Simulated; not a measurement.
# Ni2LaSi2, LDA with spin-orbit coupling: a self-consistent calculation at fixed positions

Program: an electronic-structure code (development build), plane waves with its own PAW datasets. The cell is strained, with displaced atoms. It was generated, and needn't be a real material.

## Input

Lengths are in Å, energies in eV and positions fractional. Keys for the starting density, mixing and convergence are left out.

```yaml
crystal:
  lattice:
    - [-0.015344, 4.100867, -0.012244]
    - [3.995665, -0.015344, 0.001834]
    - [1.987993, 2.057232, -4.791433]
  atoms:
    - { symbol: Ni, position: [0.729077, 0.278775, 0.509273] }
    - { symbol: Ni, position: [0.202317, 0.822025, 0.495626] }
    - { symbol: La, position: [0.054674, 0.001976, 0.955412] }
    - { symbol: Si, position: [0.401295, 0.434102, 0.232855] }
    - { symbol: Si, position: [0.639455, 0.644638, 0.690227] }
kpoints:
  mp_grid: { grid: [5, 5, 4], shift: [0.0, 0.0, 0.0] }
magnetization:
  noncollinear: true
  spin_orbit: true
scf:
  occupations: { method: gaussian, width: 0.0202 }
hamiltonian:
  pseudopotentials: { kind: paw_fr }
  xc: lda
basis:
  ecutwfc: 420
```

## Result

- Free energy: -18849.0485 eV per cell, -3769.8097 eV per atom (its zero depends on the PAW datasets)
- Energy extrapolated to zero smearing: -18849.0480 eV per cell
- Valence electrons: 55
- k-points at the start of the run: 51
- Spin: spinor wavefunctions, with every site's spin moment under 0.01 μB

Electrons near each atom are the smooth valence density's integral over a sphere (radii in Å: Ni 1.38, La 1.40, Si 1.40). The spheres may overlap, only waves up to 11 Å⁻¹ are summed, and the values aren't ionic charges.

| Atom | Electrons |
|---|---|
| Ni 1 | 18.16 |
| Ni 2 | 18.07 |
| La 3 | 8.37 |
| Si 4 | 3.54 |
| Si 5 | 4.13 |

Long-wave Fourier components of the smooth valence density, as its integral over the cell times exp(-iG·r), in electrons:

| h k l | d, Å | Re | Im |
|---|---|---|---|
| 0 0 1 | 4.786 | -25.7 | 2.35 |
| 1 0 1 | 3.778 | -0.18 | -1.38 |
| 1 0 0 | 3.761 | 5.12 | -1.02 |
| 0 1 0 | 3.688 | 6.64 | -0.63 |
| 0 1 1 | 3.686 | 0.94 | 2.38 |
| 1 -1 0 | 2.873 | -17.1 | -14.3 |
| 1 1 1 | 2.851 | -21.1 | 2.59 |
| 1 0 2 | 2.526 | 7.88 | 1.73 |
| 1 0 -1 | 2.511 | 2.09 | -2.19 |
| 0 1 -1 | 2.494 | -0.85 | 0.18 |
| 0 1 2 | 2.492 | 4.46 | 1.28 |
| 1 -1 1 | 2.468 | 23.1 | 11.6 |
| 1 -1 -1 | 2.458 | 22.4 | 11.1 |
| 1 1 2 | 2.453 | 26.2 | -2.73 |

This state isn't known to be the ground state.
